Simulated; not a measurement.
# Pd4As4Se4, LDA with spin-orbit coupling: a self-consistent calculation at fixed positions

Program: an electronic-structure code (development build), plane waves with its own PAW datasets. The cell is strained, with displaced atoms. It was generated, and needn't be a real material.

## Input

Lengths are in Å, energies in eV and positions fractional. Keys for the starting density, mixing and convergence are left out.

```yaml
crystal:
  lattice:
    - [6.147411, -0.132266, -0.043172]
    - [-0.132266, 6.304979, -0.074168]
    - [-0.043172, -0.074168, 6.068323]
  atoms:
    - { symbol: Pd, position: [0.989023, 0.995628, 0.005274] }
    - { symbol: Pd, position: [0.504638, 0.012272, 0.490974] }
    - { symbol: Pd, position: [0.48341, 0.495885, 0.031626] }
    - { symbol: Pd, position: [0.991938, 0.476836, 0.51216] }
    - { symbol: As, position: [0.610891, 0.623143, 0.612579] }
    - { symbol: As, position: [0.889132, 0.391782, 0.130992] }
    - { symbol: As, position: [0.095669, 0.880412, 0.399248] }
    - { symbol: As, position: [0.407785, 0.112108, 0.885185] }
    - { symbol: Se, position: [0.366246, 0.365551, 0.356069] }
    - { symbol: Se, position: [0.10729, 0.611401, 0.892327] }
    - { symbol: Se, position: [0.873071, 0.123444, 0.610064] }
    - { symbol: Se, position: [0.592236, 0.88829, 0.096002] }
kpoints:
  mp_grid: { grid: [3, 3, 3], shift: [0.0, 0.5, 0.0] }
magnetization:
  noncollinear: true
  spin_orbit: true
scf:
  occupations: { method: fermi_dirac, width: 0.0401 }
hamiltonian:
  pseudopotentials: { kind: paw_fr }
  xc: lda
basis:
  ecutwfc: 420
```

## Result

- Free energy: -68018.1352 eV per cell, -5668.1779 eV per atom (its zero depends on the PAW datasets)
- Energy extrapolated to zero smearing: -68018.1206 eV per cell
- Valence electrons: 196
- k-points at the start of the run: 14
- Spin: spinor wavefunctions, with every site's spin moment under 0.01 μB

Electrons near each atom are the smooth valence density's integral over a sphere (radii in Å: Pd 1.40, As 1.40, Se 1.40). The spheres may overlap, only waves up to 11 Å⁻¹ are summed, and the values aren't ionic charges.

| Atom | Electrons |
|---|---|
| Pd 1 | 17.28 |
| Pd 2 | 17.42 |
| Pd 3 | 17.49 |
| Pd 4 | 17.50 |
| As 5 | 13.79 |
| As 6 | 14.00 |
| As 7 | 13.90 |
| As 8 | 14.09 |
| Se 9 | 15.16 |
| Se 10 | 15.06 |
| Se 11 | 15.16 |
| Se 12 | 15.17 |

Long-wave Fourier components of the smooth valence density, as its integral over the cell times exp(-iG·r), in electrons:

| h k l | d, Å | Re | Im |
|---|---|---|---|
| 0 1 0 | 6.299 | 0.85 | -4.44 |
| 1 0 0 | 6.143 | -0.47 | 1.46 |
| 0 0 1 | 6.066 | 1.04 | -4.85 |
| 1 -1 0 | 4.495 | -4.58 | 4.88 |
| 0 1 -1 | 4.424 | 2.05 | 2.19 |
| 1 0 -1 | 4.349 | -0.84 | -7.40 |
| 0 1 1 | 4.317 | -4.52 | 9.01 |
| 1 1 0 | 4.307 | -4.88 | 5.77 |
| 1 0 1 | 4.285 | -8.26 | 0.69 |
| 1 -1 1 | 3.623 | 11.5 | -5.56 |
| 1 -1 -1 | 3.600 | 13.3 | 7.41 |
| 1 1 -1 | 3.558 | 11.3 | 5.88 |
| 1 1 1 | 3.468 | 12.8 | 4.38 |
| 0 2 0 | 3.150 | 54.9 | 2.73 |

This state isn't known to be the ground state.
